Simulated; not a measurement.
# Ho2Pt6, PBE: a self-consistent calculation at fixed positions

Program: an electronic-structure code (development build), plane waves with its own PAW datasets. The cell is a known structure type with other elements put in, at an estimated volume. It was generated, and needn't be a real material.

## Input

Lengths are in Å, energies in eV and positions fractional. Keys for the starting density, mixing and convergence are left out.

```yaml
crystal:
  lattice:
    - [4.02314274, 4.02314274, 0.0]
    - [0.0, 4.02314274, 4.02314274]
    - [4.02314274, 0.0, 4.02314274]
  atoms:
    - { symbol: Ho, position: [0.0, 0.0, 0.0], spin: 4.0 }
    - { symbol: Ho, position: [0.5, 0.5, 0.5], spin: 4.0 }
    - { symbol: Pt, position: [0.0, 0.5, 0.0] }
    - { symbol: Pt, position: [0.5, 0.0, 0.5] }
    - { symbol: Pt, position: [0.0, 0.0, 0.5] }
    - { symbol: Pt, position: [0.5, 0.5, 0.0] }
    - { symbol: Pt, position: [0.0, 0.5, 0.5] }
    - { symbol: Pt, position: [0.5, 0.0, 0.0] }
kpoints:
  mp_grid: { grid: [4, 4, 4], shift: [0.0, 0.0, 0.0] }
magnetization:
  spin_polarized: true
scf:
  occupations: { method: fermi_dirac }
hamiltonian:
  pseudopotentials: { kind: paw }
  xc: pbe
basis:
  ecutwfc: 420
```

## Result

- Free energy: -97783.6447 eV per cell, -12222.9556 eV per atom (its zero depends on the PAW datasets)
- Energy extrapolated to zero smearing: -97783.5432 eV per cell
- Valence electrons: 150
- k-points at the start of the run: 36 (the crystal's symmetry wasn't imposed)
- Spin: collinear
- Total spin moment of the cell: about 8.1 μB

Electrons near each atom are the smooth valence density's integral over a sphere (radii in Å: Ho 1.40, Pt 1.40). The spheres may overlap, only waves up to 11 Å⁻¹ are summed, and the values aren't ionic charges. The spin moments are the program's own, from other spheres that don't overlap.

| Atom | Electrons | Spin moment, μB |
|---|---|---|
| Ho 1 | 19.21 | 3.86 |
| Ho 2 | 19.21 | 3.86 |
| Pt 3 | 17.10 | 0.05 |
| Pt 4 | 17.10 | 0.05 |
| Pt 5 | 17.10 | 0.05 |
| Pt 6 | 17.10 | 0.05 |
| Pt 7 | 17.10 | 0.05 |
| Pt 8 | 17.10 | 0.05 |

Long-wave Fourier components of the smooth valence density, as its integral over the cell times exp(-iG·r), in electrons:

| h k l | d, Å | Re | Im |
|---|---|---|---|
| 0 1 1 | 4.023 | 5.09 | 0.00 |
| 1 0 1 | 4.023 | 5.09 | 0.00 |
| 1 1 0 | 4.023 | 5.09 | 0.00 |
| 0 1 -1 | 2.845 | 5.30 | 0.00 |
| 1 0 -1 | 2.845 | 5.30 | 0.00 |
| 1 1 2 | 2.845 | 5.30 | 0.00 |
| 1 -1 0 | 2.845 | 5.30 | 0.00 |
| 1 2 1 | 2.845 | 5.30 | 0.00 |
| 2 1 1 | 2.845 | 5.30 | 0.00 |
| 0 0 2 | 2.323 | 70.0 | 0.00 |
| 0 2 0 | 2.323 | 70.1 | 0.00 |
| 2 0 0 | 2.323 | 70.0 | 0.00 |
| 2 2 2 | 2.323 | 70.0 | 0.00 |
| 0 2 2 | 2.012 | 57.2 | 0.00 |

This state isn't known to be the ground state. An open f shell has many self-consistent states, and a run often ends in a higher one.
